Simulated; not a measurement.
# Ge8Li4Ca3Al, PBE: a self-consistent calculation at fixed positions

Program: an electronic-structure code (development build), plane waves with its own PAW datasets. The cell is a crystal's, with a point defect. It was generated, and needn't be a real material.

## Input

Lengths are in Å, energies in eV and positions fractional. Keys for the starting density, mixing and convergence are left out.

```yaml
crystal:
  lattice:
    - [7.893816, 0.127247, 0.113752]
    - [0.061968, 4.03848, 0.050765]
    - [0.15181, 0.139119, 10.751269]
  atoms:
    - { symbol: Ge, position: [0.646346, 0.24543, 0.679772] }
    - { symbol: Ge, position: [0.85334, 0.742751, 0.177242] }
    - { symbol: Ge, position: [0.166006, 0.267249, 0.816353] }
    - { symbol: Ge, position: [0.331979, 0.745465, 0.325456] }
    - { symbol: Li, position: [0.989648, 0.25023, 0.613042] }
    - { symbol: Li, position: [0.502772, 0.731497, 0.109712] }
    - { symbol: Li, position: [0.484927, 0.242624, 0.882452] }
    - { symbol: Li, position: [0.016387, 0.720097, 0.379224] }
    - { symbol: Ge, position: [0.224468, 0.239468, 0.444282] }
    - { symbol: Ge, position: [0.288946, 0.767531, 0.933444] }
    - { symbol: Ge, position: [0.727371, 0.232677, 0.078095] }
    - { symbol: Ge, position: [0.765303, 0.719057, 0.573167] }
    - { symbol: Ca, position: [0.14058, 0.2773, 0.132264] }
    - { symbol: Al, position: [0.368249, 0.749365, 0.634501] }
    - { symbol: Ca, position: [0.646281, 0.252772, 0.363849] }
    - { symbol: Ca, position: [0.8571, 0.771033, 0.869478] }
kpoints:
  mp_grid: { grid: [3, 5, 2], shift: [0.5, 0.0, 0.5] }
magnetization:
  spin_polarized: false
scf:
  occupations: { method: fermi_dirac }
  lower_state_search: "off"
hamiltonian:
  pseudopotentials: { kind: paw }
  xc: pbe
basis:
  ecutwfc: 420
```

## Result

- Free energy: -41171.5536 eV per cell, -2573.2221 eV per atom (its zero depends on the PAW datasets)
- Energy extrapolated to zero smearing: -41171.4364 eV per cell
- Valence electrons: 157
- k-points at the start of the run: 15
- Spin: not polarised

Electrons near each atom are the smooth valence density's integral over a sphere (radii in Å: Ge 1.40, Li 1.40, Ca 1.40, Al 1.40). The spheres may overlap, only waves up to 11 Å⁻¹ are summed, and the values aren't ionic charges.

| Atom | Electrons |
|---|---|
| Ge 1 | 12.97 |
| Ge 2 | 13.02 |
| Ge 3 | 12.87 |
| Ge 4 | 12.96 |
| Li 5 | 2.79 |
| Li 6 | 2.78 |
| Li 7 | 2.89 |
| Li 8 | 2.85 |
| Ge 9 | 12.91 |
| Ge 10 | 12.96 |
| Ge 11 | 12.99 |
| Ge 12 | 12.97 |
| Ca 13 | 8.43 |
| Al 14 | 1.65 |
| Ca 15 | 8.42 |
| Ca 16 | 8.40 |

Long-wave Fourier components of the smooth valence density, as its integral over the cell times exp(-iG·r), in electrons:

| h k l | d, Å | Re | Im |
|---|---|---|---|
| 0 0 1 | 10.745 | 3.87 | -4.28 |
| 1 0 0 | 7.889 | 2.65 | 3.60 |
| 1 0 1 | 6.446 | 6.16 | -2.80 |
| 1 0 -1 | 6.276 | 10.8 | -1.87 |
| 0 0 2 | 5.373 | -0.21 | 3.09 |
| 1 0 2 | 4.500 | 45.9 | -6.82 |
| 1 0 -2 | 4.384 | -48.1 | 2.07 |
| 0 1 0 | 4.036 | -1.70 | -5.80 |
| 2 0 0 | 3.944 | -55.0 | -4.79 |
| 0 1 1 | 3.810 | 14.5 | 5.71 |
| 0 1 -1 | 3.748 | -8.94 | 4.17 |
| 2 0 1 | 3.737 | 15.3 | 9.29 |
| 2 0 -1 | 3.670 | -13.2 | 7.18 |
| 1 1 0 | 3.639 | -5.81 | 3.64 |

This state isn't known to be the ground state.
